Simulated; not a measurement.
# Be2Se, a composed functional: a self-consistent calculation at fixed positions

Program: an electronic-structure code (development build), plane waves with its own PAW datasets. The cell is a crystal's, with a point defect. It was generated, and needn't be a real material.

## Input

Lengths are in Å, energies in eV and positions fractional. Keys for the starting density, mixing and convergence are left out.

```yaml
crystal:
  lattice:
    - [-2.477977, 0.021136, 2.450161]
    - [2.499772, -0.064689, 2.471956]
    - [-0.085824, 4.90506, -0.043553]
  atoms:
    - { symbol: Be, position: [0.959565, 0.964227, 0.008315] }
    - { symbol: Be, position: [0.527124, 0.465022, 0.488976] }
    - { symbol: Se, position: [0.951505, 0.491622, 0.3134] }
kpoints:
  mp_grid: { grid: [5, 5, 4], shift: [0.5, 0.5, 0.5] }
magnetization:
  spin_polarized: false
scf:
  occupations: { method: fermi_dirac }
  lower_state_search: "off"
hamiltonian:
  pseudopotentials: { kind: paw }
  xc: { exchange: r2scan, correlation: pbesol }
basis:
  ecutwfc: 500
```

## Result

- Free energy: -5668.8097 eV per cell, -1889.6032 eV per atom (its zero depends on the PAW datasets)
- Energy extrapolated to zero smearing: -5668.8086 eV per cell
- Valence electrons: 20
- k-points at the start of the run: 50
- Spin: not polarised

Electrons near each atom are the smooth valence density's integral over a sphere (radii in Å: Be 1.31, Se 1.40). The spheres may overlap, only waves up to 11 Å⁻¹ are summed, and the values aren't ionic charges.

| Atom | Electrons |
|---|---|
| Be 1 | 1.40 |
| Be 2 | 2.74 |
| Se 3 | 15.56 |

Long-wave Fourier components of the smooth valence density, as its integral over the cell times exp(-iG·r), in electrons:

| h k l | d, Å | Re | Im |
|---|---|---|---|
| 0 0 1 | 4.902 | -5.30 | -12.6 |
| 0 1 0 | 3.514 | -12.0 | -0.63 |
| 1 0 0 | 3.484 | 11.2 | 3.93 |
| 0 1 -1 | 2.907 | 5.54 | -9.61 |
| 1 0 1 | 2.856 | -0.25 | -10.7 |
| 1 0 -1 | 2.824 | -6.19 | 8.04 |
| 0 1 1 | 2.807 | 4.26 | 10.1 |
| 1 -1 0 | 2.488 | -8.87 | -2.51 |
| 1 1 0 | 2.461 | -8.49 | -3.30 |
| 0 0 2 | 2.451 | -6.26 | 6.87 |
| 1 -1 1 | 2.250 | 1.17 | 8.63 |
| 1 1 -1 | 2.215 | 5.83 | -6.03 |
| 1 -1 -1 | 2.188 | 5.17 | -6.56 |
| 1 1 1 | 2.184 | 0.26 | 8.46 |

This state isn't known to be the ground state.
